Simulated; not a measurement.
# NaMg7O8, PBE +U: a self-consistent calculation at fixed positions

Program: an electronic-structure code (development build), plane waves with its own PAW datasets. The cell is a crystal's, with a point defect. It was generated, and needn't be a real material.

## Input

Lengths are in Å, energies in eV and positions fractional. Keys for the starting density, mixing and convergence are left out.

```yaml
crystal:
  lattice:
    - [0.0, 4.25766531, 4.25766531]
    - [4.25766531, 0.0, 4.25766531]
    - [4.25766531, 4.25766531, 0.0]
  atoms:
    - { symbol: Na, position: [0.98941426, 0.98941426, 0.01058574] }
    - { symbol: Mg, position: [0.0, 0.0, 0.5] }
    - { symbol: Mg, position: [0.98941426, 0.51058574, 0.01058574] }
    - { symbol: Mg, position: [0.98941426, 0.51058574, 0.48941426] }
    - { symbol: Mg, position: [0.51058574, 0.98941426, 0.01058574] }
    - { symbol: Mg, position: [0.51058574, 0.98941426, 0.48941426] }
    - { symbol: Mg, position: [0.5, 0.5, 0.0] }
    - { symbol: Mg, position: [0.51058574, 0.51058574, 0.48941426] }
    - { symbol: O, position: [0.25, 0.25, 0.25] }
    - { symbol: O, position: [0.25, 0.25, 0.75], spin: 1.0 }
    - { symbol: O, position: [0.25, 0.75, 0.25] }
    - { symbol: O, position: [0.25, 0.75, 0.75] }
    - { symbol: O, position: [0.75, 0.25, 0.25] }
    - { symbol: O, position: [0.75, 0.25, 0.75] }
    - { symbol: O, position: [0.75, 0.75, 0.25] }
    - { symbol: O, position: [0.75, 0.75, 0.75] }
kpoints:
  mp_grid: { grid: [4, 4, 4], shift: [0.0, 0.0, 0.0] }
magnetization:
  spin_polarized: true
scf:
  occupations: { method: fermi_dirac }
hamiltonian:
  pseudopotentials: { kind: paw }
  xc: pbe
  hubbard:
    projectors: all-electron-ortho-atomic
    sites: [{ species: O, l: p, u_eff: 8.33 }]
basis:
  ecutwfc: 420
```

## Result

- Free energy: -19496.8499 eV per cell, -1218.5531 eV per atom (its zero depends on the PAW datasets)
- Energy extrapolated to zero smearing: -19496.8499 eV per cell
- Valence electrons: 127
- k-points at the start of the run: 13
- Spin: collinear
- Total spin moment of the cell: about 1.0 μB

Electrons near each atom are the smooth valence density's integral over a sphere (radii in Å: Na 1.40, Mg 1.40, O 0.95). The spheres may overlap, only waves up to 11 Å⁻¹ are summed, and the values aren't ionic charges. The spin moments are the program's own, from other spheres that don't overlap.

| Atom | Electrons | Spin moment, μB |
|---|---|---|
| Na 1 | 9.20 | 0.01 |
| Mg 2 | 9.54 | 0.00 |
| Mg 3 | 9.56 | 0.00 |
| Mg 4 | 9.56 | 0.00 |
| Mg 5 | 9.56 | 0.00 |
| Mg 6 | 9.56 | 0.00 |
| Mg 7 | 9.54 | 0.00 |
| Mg 8 | 9.58 | 0.00 |
| O 9 | 5.87 | 0.00 |
| O 10 | 5.53 | 0.84 |
| O 11 | 5.86 | 0.01 |
| O 12 | 5.86 | 0.01 |
| O 13 | 5.86 | 0.01 |
| O 14 | 5.86 | 0.01 |
| O 15 | 5.93 | 0.00 |
| O 16 | 5.87 | 0.00 |

Long-wave Fourier components of the smooth valence density, as its integral over the cell times exp(-iG·r), in electrons:

| h k l | d, Å | Re | Im |
|---|---|---|---|
| 0 0 1 | 4.916 | -0.55 | -3.66 |
| 0 1 0 | 4.916 | -0.55 | 3.66 |
| 1 0 0 | 4.916 | -0.55 | 3.66 |
| 1 1 1 | 4.916 | -0.55 | 3.66 |
| 0 1 1 | 4.258 | -0.71 | 0.00 |
| 1 0 1 | 4.258 | -0.71 | 0.00 |
| 1 1 0 | 4.258 | -0.19 | -0.08 |
| 0 1 -1 | 3.011 | -0.41 | -0.07 |
| 1 0 -1 | 3.011 | -0.41 | -0.07 |
| 1 1 2 | 3.011 | -0.50 | 0.00 |
| 1 2 1 | 3.011 | -0.41 | -0.07 |
| 1 -1 0 | 3.011 | -0.50 | 0.00 |
| 2 1 1 | 3.011 | -0.41 | -0.07 |
| 0 1 2 | 2.567 | -0.36 | 0.58 |

This state isn't known to be the ground state.
